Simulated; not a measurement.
# Cs2Cd2I2Se4, r2SCAN: a self-consistent calculation at fixed positions

Program: an electronic-structure code (development build), plane waves with its own PAW datasets. The cell is a known structure type with other elements put in, at an estimated volume. It was generated, and needn't be a real material.

## Input

Lengths are in Å, energies in eV and positions fractional. Keys for the starting density, mixing and convergence are left out.

```yaml
crystal:
  lattice:
    - [0.0, 4.366109, 0.0]
    - [7.113154, -2.183055, 0.0]
    - [0.163052, 0.0, -10.615103]
  atoms:
    - { symbol: Cs, position: [0.28679, 0.57358, 0.31286] }
    - { symbol: Cs, position: [0.71321, 0.42642, 0.68714] }
    - { symbol: Cd, position: [0.0, 0.0, 0.5] }
    - { symbol: Cd, position: [0.0, 0.0, 0.0] }
    - { symbol: I, position: [0.36088, 0.72176, 0.9234] }
    - { symbol: I, position: [0.63912, 0.27824, 0.0766] }
    - { symbol: Se, position: [0.92128, 0.84256, 0.25835] }
    - { symbol: Se, position: [0.07872, 0.15744, 0.74165] }
    - { symbol: Se, position: [0.35803, 0.71606, 0.55798] }
    - { symbol: Se, position: [0.64197, 0.28394, 0.44202] }
kpoints:
  mp_grid: { grid: [4, 3, 2], shift: [0.5, 0.5, 0.0] }
magnetization:
  spin_polarized: false
scf:
  occupations: { method: gaussian, width: 0.0318 }
  lower_state_search: "off"
hamiltonian:
  pseudopotentials: { kind: paw }
  xc: r2scan
basis:
  ecutwfc: 500
```

## Result

- Free energy: -64877.4821 eV per cell, -6487.7482 eV per atom (its zero depends on the PAW datasets)
- Energy extrapolated to zero smearing: -64877.4757 eV per cell
- Valence electrons: 156
- k-points at the start of the run: 12
- Spin: not polarised

Electrons near each atom are the smooth valence density's integral over a sphere (radii in Å: Cs 1.40, Cd 1.40, I 1.40, Se 1.40). The spheres may overlap, only waves up to 11 Å⁻¹ are summed, and the values aren't ionic charges.

| Atom | Electrons |
|---|---|
| Cs 1 | 6.77 |
| Cs 2 | 6.77 |
| Cd 3 | 18.47 |
| Cd 4 | 18.47 |
| I 5 | 15.06 |
| I 6 | 15.06 |
| Se 7 | 14.90 |
| Se 8 | 14.90 |
| Se 9 | 14.86 |
| Se 10 | 14.86 |

Long-wave Fourier components of the smooth valence density, as its integral over the cell times exp(-iG·r), in electrons:

| h k l | d, Å | Re | Im |
|---|---|---|---|
| 0 0 1 | 10.615 | -8.01 | 0.00 |
| 0 1 0 | 7.112 | 28.4 | 0.00 |
| 0 1 1 | 5.951 | 10.8 | 0.00 |
| 0 1 -1 | 5.867 | -1.23 | 0.00 |
| 0 0 2 | 5.308 | 35.0 | 0.00 |
| 0 1 2 | 4.285 | 8.07 | 0.00 |
| 0 1 -2 | 4.223 | 26.4 | 0.00 |
| 1 0 0 | 4.174 | 19.8 | 0.00 |
| 1 -1 0 | 4.174 | 19.8 | 0.00 |
| 1 0 1 | 3.890 | 19.8 | 0.00 |
| 1 -1 -1 | 3.890 | 19.8 | 0.00 |
| 1 0 -1 | 3.878 | -19.0 | 0.00 |
| 1 -1 1 | 3.878 | -19.0 | 0.00 |
| 0 2 0 | 3.556 | -18.5 | 0.00 |

This state isn't known to be the ground state.
